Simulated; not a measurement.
# Ba2CoO6W, PBE: a self-consistent calculation at fixed positions

Program: an electronic-structure code (development build), plane waves with its own PAW datasets. The cell is strained, with displaced atoms. It was generated, and needn't be a real material.

## Input

Lengths are in Å, energies in eV and positions fractional. Keys for the starting density, mixing and convergence are left out.

```yaml
crystal:
  lattice:
    - [0.056798, 4.217902, 4.125317]
    - [4.193678, 0.049771, 4.132344]
    - [4.153003, 4.184254, 0.090446]
  atoms:
    - { symbol: Ba, position: [0.240919, 0.252635, 0.239589] }
    - { symbol: Ba, position: [0.774574, 0.724421, 0.761109] }
    - { symbol: Co, position: [0.985886, 0.009104, 0.018262] }
    - { symbol: O, position: [0.744448, 0.242622, 0.270759] }
    - { symbol: O, position: [0.240621, 0.732355, 0.285211] }
    - { symbol: O, position: [0.273785, 0.742043, 0.732933] }
    - { symbol: O, position: [0.753973, 0.2666, 0.725988] }
    - { symbol: O, position: [0.281838, 0.255539, 0.748213] }
    - { symbol: O, position: [0.743628, 0.718017, 0.269563] }
    - { symbol: W, position: [0.508552, 0.49698, 0.511326] }
kpoints:
  mp_grid: { grid: [4, 4, 4], shift: [0.5, 0.5, 0.5] }
magnetization:
  spin_polarized: true
  magnetic_field: 22.35
scf:
  occupations: { method: fermi_dirac }
hamiltonian:
  pseudopotentials: { kind: paw }
  xc: pbe
basis:
  ecutwfc: 420
```

## Result

- Free energy: -30822.3745 eV per cell, -3082.2375 eV per atom (its zero depends on the PAW datasets)
- Energy extrapolated to zero smearing: -30822.3094 eV per cell
- Valence electrons: 87
- k-points at the start of the run: 32
- Spin: collinear
- Total spin moment of the cell: about 3.0 μB

Electrons near each atom are the smooth valence density's integral over a sphere (radii in Å: Ba 1.40, Co 1.39, O 0.95, W 1.40). The spheres may overlap, only waves up to 11 Å⁻¹ are summed, and the values aren't ionic charges. The spin moments are the program's own, from other spheres that don't overlap.

| Atom | Electrons | Spin moment, μB |
|---|---|---|
| Ba 1 | 7.38 | 0.00 |
| Ba 2 | 7.38 | 0.00 |
| Co 3 | 16.22 | 2.46 |
| O 4 | 5.67 | 0.11 |
| O 5 | 5.65 | 0.07 |
| O 6 | 5.68 | 0.05 |
| O 7 | 5.71 | 0.05 |
| O 8 | 5.71 | 0.06 |
| O 9 | 5.75 | 0.05 |
| W 10 | 13.30 | -0.01 |

Long-wave Fourier components of the smooth valence density, as its integral over the cell times exp(-iG·r), in electrons:

| h k l | d, Å | Re | Im |
|---|---|---|---|
| 1 1 1 | 4.850 | 0.76 | -0.12 |
| 0 1 0 | 4.773 | 0.83 | -1.22 |
| 1 0 0 | 4.761 | 3.86 | 1.91 |
| 0 0 1 | 4.710 | 1.18 | -0.86 |
| 1 0 1 | 4.176 | 23.2 | -2.96 |
| 0 1 1 | 4.144 | 23.0 | -4.12 |
| 1 1 0 | 4.082 | 23.2 | -0.04 |
| 2 1 1 | 2.949 | 17.2 | -0.81 |
| 1 1 2 | 2.946 | 16.8 | -3.80 |
| 1 2 1 | 2.943 | 17.2 | -2.35 |
| 1 -1 0 | 2.936 | 16.6 | -0.12 |
| 0 1 -1 | 2.890 | 17.0 | 0.79 |
| 1 0 -1 | 2.874 | 16.3 | 3.36 |
| 2 1 2 | 2.533 | 6.13 | 0.40 |

This state isn't known to be the ground state.
